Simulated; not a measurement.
# Sm2Ni2Al7, PBE: a self-consistent calculation at fixed positions

Program: an electronic-structure code (development build), plane waves with its own PAW datasets. The cell is a crystal's, with a point defect. It was generated, and needn't be a real material.

## Input

Lengths are in Å, energies in eV and positions fractional. Keys for the starting density, mixing and convergence are left out.

```yaml
crystal:
  lattice:
    - [4.10585, -0.064683, -0.040263]
    - [2.175995, -8.230073, 0.088726]
    - [0.064994, 0.092357, -6.725563]
  atoms:
    - { symbol: Sm, position: [0.340494, 0.23169, 0.780387] }
    - { symbol: Sm, position: [0.636409, 0.775711, 0.278178] }
    - { symbol: Ni, position: [0.741772, 0.548963, 0.774596] }
    - { symbol: Ni, position: [0.287551, 0.415575, 0.240126] }
    - { symbol: Al, position: [0.808473, 0.367955, 0.400731] }
    - { symbol: Al, position: [0.793858, 0.363854, 0.065543] }
    - { symbol: Al, position: [0.187238, 0.61876, 0.551215] }
    - { symbol: Al, position: [0.572102, 0.872205, 0.810497] }
    - { symbol: Al, position: [0.429952, 0.12844, 0.212253] }
    - { symbol: Al, position: [0.065386, 0.999829, 0.000841] }
    - { symbol: Al, position: [0.9071, 0.975324, 0.479953] }
kpoints:
  mp_grid: { grid: [5, 3, 3], shift: [0.0, 0.5, 0.0] }
magnetization:
  spin_polarized: false
scf:
  occupations: { method: fermi_dirac }
  lower_state_search: "off"
hamiltonian:
  pseudopotentials: { kind: paw }
  xc: pbe
basis:
  ecutwfc: 420
```

## Result

- Free energy: -31923.0234 eV per cell, -2902.0930 eV per atom (its zero depends on the PAW datasets)
- Energy extrapolated to zero smearing: -31922.2309 eV per cell
- Valence electrons: 89
- k-points at the start of the run: 23
- Spin: not polarised

Electrons near each atom are the smooth valence density's integral over a sphere (radii in Å: Sm 1.40, Ni 1.38, Al 1.40). The spheres may overlap, only waves up to 11 Å⁻¹ are summed, and the values aren't ionic charges.

| Atom | Electrons |
|---|---|
| Sm 1 | 13.73 |
| Sm 2 | 13.78 |
| Ni 3 | 17.38 |
| Ni 4 | 17.91 |
| Al 5 | 2.27 |
| Al 6 | 2.46 |
| Al 7 | 1.99 |
| Al 8 | 2.05 |
| Al 9 | 2.21 |
| Al 10 | 2.19 |
| Al 11 | 2.00 |

Long-wave Fourier components of the smooth valence density, as its integral over the cell times exp(-iG·r), in electrons:

| h k l | d, Å | Re | Im |
|---|---|---|---|
| 0 1 0 | 8.192 | -24.2 | -5.22 |
| 0 0 1 | 6.723 | 3.41 | -2.07 |
| 0 1 -1 | 5.268 | -8.84 | -4.41 |
| 0 1 1 | 5.128 | 5.83 | -7.17 |
| 0 2 0 | 4.096 | 0.98 | 7.27 |
| 1 1 0 | 4.010 | -26.1 | -1.72 |
| 1 0 0 | 3.952 | -16.1 | 0.76 |
| 0 2 -1 | 3.542 | -24.1 | -5.21 |
| 1 1 1 | 3.464 | 16.8 | -1.56 |
| 0 2 1 | 3.456 | 27.9 | 3.59 |
| 1 0 1 | 3.446 | -13.5 | 2.03 |
| 1 1 -1 | 3.425 | -19.6 | -1.11 |
| 1 0 -1 | 3.369 | 11.8 | -5.14 |
| 0 0 2 | 3.361 | -44.1 | 9.79 |

This state isn't known to be the ground state.
